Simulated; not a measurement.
# Co, PBE: a self-consistent calculation at fixed positions

Program: an electronic-structure code (development build), plane waves with its own PAW datasets. The system is an isolated atom, molecule or cluster in a periodic box.

## Input

Lengths are in Å, energies in eV and positions fractional. Keys for the starting density, mixing and convergence are left out.

```yaml
crystal:
  lattice:
    - [8.040465, 0.0, 0.0]
    - [0.0, 7.59597, 0.0]
    - [0.0, 0.0, 7.022054]
  atoms:
    - { symbol: Co, position: [0.89739, 0.927183, 0.394065] }
kpoints:
  mp_grid: { grid: [1, 1, 1], shift: [0.0, 0.0, 0.0] }
magnetization:
  spin_polarized: false
scf:
  occupations: { method: fermi_dirac }
  lower_state_search: "off"
hamiltonian:
  pseudopotentials: { kind: paw }
  xc: pbe
basis:
  ecutwfc: 420
```

## Result

- Free energy: -5119.7999 eV per cell, -5119.7999 eV per atom (its zero depends on the PAW datasets)
- Energy extrapolated to zero smearing: -5119.4735 eV per cell
- Valence electrons: 17
- k-points at the start of the run: 1
- Spin: not polarised

Electrons near each atom are the smooth valence density's integral over a sphere (radii in Å: Co 1.39). The spheres may overlap, only waves up to 11 Å⁻¹ are summed, and the values aren't ionic charges.

| Atom | Electrons |
|---|---|
| Co 1 | 15.74 |

Long-wave Fourier components of the smooth valence density, as its integral over the cell times exp(-iG·r), in electrons:

| h k l | d, Å | Re | Im |
|---|---|---|---|
| 1 0 0 | 8.040 | 12.9 | 9.67 |
| 0 1 0 | 7.596 | 14.3 | 7.07 |
| 0 0 1 | 7.022 | -12.5 | -9.78 |
| 1 1 0 | 5.522 | 6.89 | 13.6 |
| 1 -1 0 | 5.522 | 15.0 | 2.84 |
| 1 0 1 | 5.289 | -3.89 | -14.6 |
| 1 0 -1 | 5.289 | -15.1 | 0.32 |
| 0 1 1 | 5.156 | -6.51 | -13.6 |
| 0 1 -1 | 5.156 | -14.7 | 3.11 |
| 1 1 1 | 4.340 | 2.82 | -14.1 |
| 1 1 -1 | 4.340 | -13.1 | -6.10 |
| 1 -1 1 | 4.340 | -9.48 | -10.9 |
| 1 -1 -1 | 4.340 | -12.8 | 6.64 |
| 2 0 0 | 4.020 | 3.92 | 13.6 |

This state isn't known to be the ground state.
